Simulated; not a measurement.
# Al4Th2, a composed functional: a self-consistent calculation at fixed positions

Program: an electronic-structure code (development build), plane waves with its own PAW datasets. The cell is strained, with displaced atoms. It was generated, and needn't be a real material.

## Input

Lengths are in Å, energies in eV and positions fractional. Keys for the starting density, mixing and convergence are left out.

```yaml
crystal:
  lattice:
    - [4.402214, -0.040989, -0.060905]
    - [-2.236605, 3.882788, -0.018979]
    - [-0.115536, -0.108279, 8.591797]
  atoms:
    - { symbol: Al, position: [0.33319, 0.650857, 0.241102] }
    - { symbol: Al, position: [0.334003, 0.680341, 0.765965] }
    - { symbol: Al, position: [0.661751, 0.34712, 0.250036] }
    - { symbol: Al, position: [0.683909, 0.337885, 0.753479] }
    - { symbol: Th, position: [0.040946, 0.044253, 0.988389] }
    - { symbol: Th, position: [0.981838, 0.051573, 0.50659] }
kpoints:
  mp_grid: { grid: [5, 5, 2], shift: [0.5, 0.5, 0.0] }
magnetization:
  spin_polarized: false
scf:
  occupations: { method: methfessel_paxton, width: 0.0382 }
  lower_state_search: "off"
hamiltonian:
  pseudopotentials: { kind: paw }
  xc: { exchange: { pbe: 0.36, rpw86: 0.64 }, correlation: pbe }
basis:
  ecutwfc: 420
```

## Result

- Free energy: -28770.8923 eV per cell, -4795.1487 eV per atom (its zero depends on the PAW datasets)
- Energy extrapolated to zero smearing: -28770.8922 eV per cell
- Valence electrons: 36
- k-points at the start of the run: 26
- Spin: not polarised

Electrons near each atom are the smooth valence density's integral over a sphere (radii in Å: Al 1.40, Th 1.40). The spheres may overlap, only waves up to 11 Å⁻¹ are summed, and the values aren't ionic charges.

| Atom | Electrons |
|---|---|
| Al 1 | 2.21 |
| Al 2 | 2.27 |
| Al 3 | 2.20 |
| Al 4 | 2.27 |
| Th 5 | 8.47 |
| Th 6 | 8.43 |

Long-wave Fourier components of the smooth valence density, as the integral over the cell of the density times exp(-iG·r), in electrons:

| h k l | d, Å | Re | Im |
|---|---|---|---|
| 0 0 1 | 8.587 | 0.44 | 1.18 |
| 0 0 2 | 4.294 | 7.55 | 0.62 |
| 0 1 0 | 3.861 | 8.45 | -3.39 |
| 1 -1 0 | 3.855 | 8.60 | 2.56 |
| 1 0 0 | 3.792 | 8.78 | -0.76 |
| 0 1 -1 | 3.556 | -0.12 | -0.46 |
| 1 -1 -1 | 3.532 | 0.51 | -2.15 |
| 1 0 -1 | 3.517 | -0.21 | -2.68 |
| 1 -1 1 | 3.502 | 0.30 | -1.69 |
| 0 1 1 | 3.488 | 0.12 | 1.09 |
| 1 0 1 | 3.423 | -0.19 | -1.21 |
| 0 1 -2 | 2.908 | 7.49 | -2.21 |
| 1 0 -2 | 2.895 | 7.31 | -0.67 |
| 1 -1 -2 | 2.885 | 7.15 | 1.30 |

This state isn't known to be the ground state.
